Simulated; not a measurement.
# Cu8Ba2S6, r2SCAN: a self-consistent calculation at fixed positions

Program: an electronic-structure code (development build), plane waves with its own PAW datasets. The cell is strained, with displaced atoms. It was generated, and needn't be a real material.

## Input

Lengths are in Å, energies in eV and positions fractional. Keys for the starting density, mixing and convergence are left out.

```yaml
crystal:
  lattice:
    - [4.005087, 0.001206, -0.007269]
    - [2.000484, -6.810491, -0.025351]
    - [0.018579, -0.032498, -10.323692]
  atoms:
    - { symbol: Cu, position: [0.102843, 0.781346, 0.470873] }
    - { symbol: Cu, position: [0.893858, 0.218364, 0.972758] }
    - { symbol: Cu, position: [0.903199, 0.213069, 0.528929] }
    - { symbol: Cu, position: [0.120537, 0.78306, 0.028947] }
    - { symbol: Ba, position: [0.244296, 0.504723, 0.749891] }
    - { symbol: Ba, position: [0.752055, 0.490126, 0.251406] }
    - { symbol: S, position: [0.068493, 0.866095, 0.248719] }
    - { symbol: S, position: [0.931535, 0.129667, 0.745273] }
    - { symbol: S, position: [0.658335, 0.69885, 0.551268] }
    - { symbol: S, position: [0.347918, 0.29946, 0.053313] }
    - { symbol: S, position: [0.352834, 0.302167, 0.451907] }
    - { symbol: S, position: [0.648816, 0.696681, 0.947395] }
    - { symbol: Cu, position: [0.489645, 0.00307, 0.624485] }
    - { symbol: Cu, position: [0.500671, 0.993519, 0.130743] }
    - { symbol: Cu, position: [0.502987, 0.989687, 0.372989] }
    - { symbol: Cu, position: [0.478976, 0.006412, 0.876661] }
kpoints:
  mp_grid: { grid: [5, 3, 2], shift: [0.5, 0.0, 0.0] }
magnetization:
  spin_polarized: false
scf:
  occupations: { method: fermi_dirac }
  lower_state_search: "off"
hamiltonian:
  pseudopotentials: { kind: paw }
  xc: r2scan
basis:
  ecutwfc: 500
```

## Result

- Free energy: -70426.0190 eV per cell, -4401.6262 eV per atom (its zero depends on the PAW datasets)
- Energy extrapolated to zero smearing: -70426.0184 eV per cell
- Valence electrons: 208
- k-points at the start of the run: 16
- Spin: not polarised

Electrons near each atom are the smooth valence density's integral over a sphere (radii in Å: Cu 1.40, Ba 1.40, S 1.32). The spheres may overlap, only waves up to 11 Å⁻¹ are summed, and the values aren't ionic charges.

| Atom | Electrons |
|---|---|
| Cu 1 | 18.80 |
| Cu 2 | 18.76 |
| Cu 3 | 18.84 |
| Cu 4 | 18.78 |
| Ba 5 | 7.40 |
| Ba 6 | 7.40 |
| S 7 | 5.50 |
| S 8 | 5.48 |
| S 9 | 5.56 |
| S 10 | 5.55 |
| S 11 | 5.53 |
| S 12 | 5.54 |
| Cu 13 | 18.70 |
| Cu 14 | 18.70 |
| Cu 15 | 18.65 |
| Cu 16 | 18.65 |

Long-wave Fourier components of the smooth valence density, as its integral over the cell times exp(-iG·r), in electrons:

| h k l | d, Å | Re | Im |
|---|---|---|---|
| 0 0 1 | 10.323 | -0.46 | -0.94 |
| 0 1 0 | 6.811 | 71.2 | 0.74 |
| 0 1 1 | 5.702 | 14.3 | -1.29 |
| 0 1 -1 | 5.669 | -15.4 | 0.04 |
| 0 0 2 | 5.162 | 55.5 | -0.69 |
| 0 1 2 | 4.126 | 12.1 | -0.73 |
| 0 1 -2 | 4.101 | 13.6 | 0.50 |
| 1 0 0 | 3.843 | -15.4 | -4.27 |
| 1 1 0 | 3.842 | -16.4 | -4.67 |
| 1 1 1 | 3.607 | 6.58 | -1.65 |
| 1 0 1 | 3.604 | -3.40 | -0.71 |
| 1 0 -1 | 3.600 | 0.44 | -2.74 |
| 1 1 -1 | 3.594 | -3.20 | -1.93 |
| 0 0 3 | 3.441 | -0.18 | 1.72 |

This state isn't known to be the ground state.
